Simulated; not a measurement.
# In4As4Ca2, r2SCAN: a self-consistent calculation at fixed positions

Program: an electronic-structure code (development build), plane waves with its own PAW datasets. The cell is strained, with displaced atoms. It was generated, and needn't be a real material.

## Input

Lengths are in Å, energies in eV and positions fractional. Keys for the starting density, mixing and convergence are left out.

```yaml
crystal:
  lattice:
    - [4.414297, 0.002389, -0.040668]
    - [-2.20508, 3.532012, -0.12892]
    - [-0.173782, -0.736456, 18.094937]
  atoms:
    - { symbol: In, position: [0.318289, 0.665999, 0.177971] }
    - { symbol: In, position: [0.672439, 0.341667, 0.672406] }
    - { symbol: In, position: [0.336997, 0.657717, 0.320637] }
    - { symbol: In, position: [0.673716, 0.350488, 0.825188] }
    - { symbol: As, position: [0.32618, 0.651765, 0.601738] }
    - { symbol: As, position: [0.641504, 0.312533, 0.104151] }
    - { symbol: As, position: [0.318793, 0.674428, 0.898139] }
    - { symbol: As, position: [0.68186, 0.361364, 0.390365] }
    - { symbol: Ca, position: [0.004225, 0.020262, 0.001743] }
    - { symbol: Ca, position: [0.010339, 0.964031, 0.498194] }
kpoints:
  mp_grid: { grid: [5, 5, 1], shift: [0.5, 0.0, 0.0] }
magnetization:
  spin_polarized: false
scf:
  occupations: { method: methfessel_paxton, width: 0.0506 }
  lower_state_search: "off"
hamiltonian:
  pseudopotentials: { kind: paw }
  xc: r2scan
basis:
  ecutwfc: 500
```

## Result

- Free energy: -45555.9016 eV per cell, -4555.5902 eV per atom (its zero depends on the PAW datasets)
- Energy extrapolated to zero smearing: -45555.9016 eV per cell
- Valence electrons: 132
- k-points at the start of the run: 13
- Spin: not polarised

Electrons near each atom are the smooth valence density's integral over a sphere (radii in Å: In 1.40, As 1.40, Ca 1.40). The spheres may overlap, only waves up to 11 Å⁻¹ are summed, and the values aren't ionic charges.

| Atom | Electrons |
|---|---|
| In 1 | 11.45 |
| In 2 | 11.41 |
| In 3 | 11.47 |
| In 4 | 11.39 |
| As 5 | 14.13 |
| As 6 | 14.11 |
| As 7 | 14.10 |
| As 8 | 14.14 |
| Ca 9 | 8.36 |
| Ca 10 | 8.38 |

Long-wave Fourier components of the smooth valence density, as its integral over the cell times exp(-iG·r), in electrons:

| h k l | d, Å | Re | Im |
|---|---|---|---|
| 0 0 1 | 18.045 | 0.25 | -1.33 |
| 0 0 2 | 9.023 | 3.97 | -0.10 |
| 0 0 3 | 6.015 | 1.22 | 2.54 |
| 0 0 4 | 4.511 | -39.5 | -1.84 |
| 1 -1 0 | 3.741 | -27.4 | -2.91 |
| 1 0 0 | 3.741 | -25.9 | -1.83 |
| 1 0 -1 | 3.707 | 2.39 | -2.74 |
| 1 -1 1 | 3.684 | 1.25 | 1.02 |
| 1 -1 -1 | 3.643 | -5.44 | 1.64 |
| 1 0 1 | 3.620 | -4.75 | 0.13 |
| 0 0 5 | 3.609 | -0.17 | 0.83 |
| 1 0 -2 | 3.531 | 18.4 | -3.60 |
| 0 1 0 | 3.524 | -29.5 | 1.25 |
| 0 1 -1 | 3.514 | 0.85 | -2.43 |

This state isn't known to be the ground state.
